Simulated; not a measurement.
# OH2, revPBE: a self-consistent calculation at fixed positions

Program: an electronic-structure code (development build), plane waves with its own PAW datasets. The system is an isolated atom, molecule or cluster in a periodic box.

## Input

Lengths are in Å, energies in eV and positions fractional. Keys for the starting density, mixing and convergence are left out.

```yaml
crystal:
  lattice:
    - [10.302956, 0.0, 0.0]
    - [0.0, 9.365964, 0.0]
    - [0.0, 0.0, 9.016927]
  atoms:
    - { symbol: O, position: [0.495172214, 0.469993222, 0.511813764] }
    - { symbol: H, position: [0.427250174, 0.521521816, 0.501304942] }
    - { symbol: H, position: [0.572749826, 0.530006778, 0.488186236] }
kpoints:
  mp_grid: { grid: [1, 1, 1], shift: [0.0, 0.0, 0.0] }
magnetization:
  spin_polarized: false
scf:
  occupations: { method: fermi_dirac, width: 0.0528 }
  lower_state_search: "off"
hamiltonian:
  pseudopotentials: { kind: paw }
  xc: revpbe
basis:
  ecutwfc: 420
```

## Result

- Free energy: -600.4120 eV per cell, -200.1373 eV per atom (its zero depends on the PAW datasets)
- Energy extrapolated to zero smearing: -600.4120 eV per cell
- Valence electrons: 8
- k-points at the start of the run: 1
- Spin: not polarised

Electrons near each atom are the smooth valence density's integral over a sphere (radii in Å: O 0.95, H 0.66). The spheres may overlap, only waves up to 11 Å⁻¹ are summed, and the values aren't ionic charges.

| Atom | Electrons |
|---|---|
| O 1 | 6.05 |
| H 2 | 1.40 |
| H 3 | 0.97 |

Long-wave Fourier components of the smooth valence density, as its integral over the cell times exp(-iG·r), in electrons:

| h k l | d, Å | Re | Im |
|---|---|---|---|
| 1 0 0 | 10.303 | -7.63 | -0.19 |
| 0 1 0 | 9.366 | -7.55 | -0.99 |
| 0 0 1 | 9.017 | -7.61 | 0.43 |
| 1 1 0 | 6.930 | 7.15 | 1.16 |
| 1 -1 0 | 6.930 | 7.24 | -0.79 |
| 1 0 1 | 6.785 | 7.29 | -0.24 |
| 1 0 -1 | 6.785 | 7.23 | 0.60 |
| 0 1 1 | 6.496 | 7.26 | 0.54 |
| 0 1 -1 | 6.496 | 7.10 | 1.34 |
| 1 1 1 | 5.495 | -6.92 | -0.70 |
| 1 1 -1 | 5.495 | -6.71 | -1.50 |
| 1 -1 1 | 5.495 | -6.85 | 1.15 |
| 1 -1 -1 | 5.495 | -6.95 | 0.36 |
| 2 0 0 | 5.152 | 6.64 | 0.35 |

This state isn't known to be the ground state.
